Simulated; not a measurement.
# Cu2Na2Te2, r2SCAN: a self-consistent calculation at fixed positions

Program: an electronic-structure code (development build), plane waves with its own PAW datasets. The cell is strained, with displaced atoms. It was generated, and needn't be a real material.

## Input

Lengths are in Å, energies in eV and positions fractional. Keys for the starting density, mixing and convergence are left out.

```yaml
crystal:
  lattice:
    - [4.472102, 0.056831, -0.03805]
    - [0.056831, 4.492552, 0.072961]
    - [-0.061767, 0.118436, 7.153313]
  atoms:
    - { symbol: Cu, position: [0.752025, 0.26324, 0.495467] }
    - { symbol: Cu, position: [0.249892, 0.739525, 0.498237] }
    - { symbol: Na, position: [0.229742, 0.261012, 0.168814] }
    - { symbol: Na, position: [0.754284, 0.748613, 0.832365] }
    - { symbol: Te, position: [0.23572, 0.260452, 0.729882] }
    - { symbol: Te, position: [0.749925, 0.743756, 0.266712] }
kpoints:
  mp_grid: { grid: [4, 4, 3], shift: [0.0, 0.0, 0.0] }
magnetization:
  spin_polarized: false
scf:
  occupations: { method: fermi_dirac, width: 0.0144 }
  lower_state_search: "off"
hamiltonian:
  pseudopotentials: { kind: paw }
  xc: r2scan
basis:
  ecutwfc: 500
```

## Result

- Free energy: -30232.5923 eV per cell, -5038.7654 eV per atom (its zero depends on the PAW datasets)
- Energy extrapolated to zero smearing: -30232.5923 eV per cell
- Valence electrons: 88
- k-points at the start of the run: 26
- Spin: not polarised

Electrons near each atom are the smooth valence density's integral over a sphere (radii in Å: Cu 1.40, Na 1.40, Te 1.40). The spheres may overlap, only waves up to 11 Å⁻¹ are summed, and the values aren't ionic charges.

| Atom | Electrons |
|---|---|
| Cu 1 | 18.32 |
| Cu 2 | 18.31 |
| Na 3 | 8.24 |
| Na 4 | 8.23 |
| Te 5 | 14.19 |
| Te 6 | 14.19 |

Long-wave Fourier components of the smooth valence density, as the integral over the cell of the density times exp(-iG·r), in electrons:

| h k l | d, Å | Re | Im |
|---|---|---|---|
| 0 0 1 | 7.150 | -31.2 | -0.77 |
| 0 1 0 | 4.490 | -4.38 | 0.05 |
| 1 0 0 | 4.471 | 2.49 | 0.10 |
| 0 1 1 | 3.860 | 12.0 | 0.41 |
| 1 0 -1 | 3.821 | -9.98 | -0.05 |
| 1 0 1 | 3.761 | 10.2 | 0.68 |
| 0 1 -1 | 3.747 | -7.13 | 0.13 |
| 0 0 2 | 3.575 | 2.79 | 0.84 |
| 1 1 0 | 3.209 | -3.59 | -1.36 |
| 1 -1 0 | 3.128 | 3.04 | 2.14 |
| 1 1 1 | 2.940 | -33.8 | -0.17 |
| 1 1 -1 | 2.916 | -32.5 | 0.90 |
| 1 -1 -1 | 2.904 | 33.5 | -0.08 |
| 0 1 2 | 2.843 | -15.6 | 0.33 |

This state isn't known to be the ground state.
